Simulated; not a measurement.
# DyPd2, PBE: a self-consistent calculation at fixed positions

Program: an electronic-structure code (development build), plane waves with its own PAW datasets. The cell is a known structure type with other elements put in, at an estimated volume. It was generated, and needn't be a real material.

## Input

Lengths are in Å, energies in eV and positions fractional. Keys for the starting density, mixing and convergence are left out.

```yaml
crystal:
  lattice:
    - [2.22514607, 3.85406405, 0.0]
    - [-2.22514607, 3.85406405, 0.0]
    - [0.0, 0.0, 3.20717363]
  atoms:
    - { symbol: Dy, position: [0.0, 0.0, 0.0] }
    - { symbol: Pd, position: [0.3333, 0.3334, 0.5] }
    - { symbol: Pd, position: [0.6666, 0.6667, 0.5] }
kpoints:
  mp_grid: { grid: [5, 5, 6], shift: [0.0, 0.0, 0.5] }
magnetization:
  spin_polarized: true
scf:
  occupations: { method: fermi_dirac }
hamiltonian:
  pseudopotentials: { kind: paw }
  xc: pbe
basis:
  ecutwfc: 420
```

## Result

- Free energy: -24552.9635 eV per cell, -8184.3212 eV per atom (its zero depends on the PAW datasets)
- Energy extrapolated to zero smearing: -24552.8714 eV per cell
- Valence electrons: 56
- k-points at the start of the run: 75 (the crystal's symmetry wasn't imposed)
- Spin: collinear
- Total spin moment of the cell: about 4.7 μB

Electrons near each atom are the smooth valence density's integral over a sphere (radii in Å: Dy 1.40, Pd 1.40). The spheres may overlap, only waves up to 11 Å⁻¹ are summed, and the values aren't ionic charges. The spin moments are the program's own, from other spheres that don't overlap.

| Atom | Electrons | Spin moment, μB |
|---|---|---|
| Dy 1 | 17.90 | 4.69 |
| Pd 2 | 17.47 | 0.00 |
| Pd 3 | 17.47 | 0.00 |

Long-wave Fourier components of the smooth valence density, as its integral over the cell times exp(-iG·r), in electrons:

| h k l | d, Å | Re | Im |
|---|---|---|---|
| 0 1 0 | 3.854 | 0.91 | 0.00 |
| 1 0 0 | 3.854 | 0.91 | 0.00 |
| 1 1 0 | 3.854 | 0.92 | 0.00 |
| 0 0 1 | 3.207 | -11.3 | 0.00 |
| 0 1 1 | 2.465 | 20.4 | 0.00 |
| 0 1 -1 | 2.465 | 20.4 | 0.00 |
| 1 0 1 | 2.465 | 20.4 | 0.00 |
| 1 0 -1 | 2.465 | 20.4 | 0.00 |
| 1 1 1 | 2.465 | 20.4 | 0.00 |
| 1 1 -1 | 2.465 | 20.4 | 0.00 |
| 1 -1 0 | 2.225 | 26.9 | 0.01 |
| 1 2 0 | 2.225 | 26.9 | -0.01 |
| 2 1 0 | 2.225 | 26.9 | 0.01 |
| 0 2 0 | 1.927 | 1.20 | 0.00 |

This state isn't known to be the ground state. An open f shell has many self-consistent states, and a run often ends in a higher one.
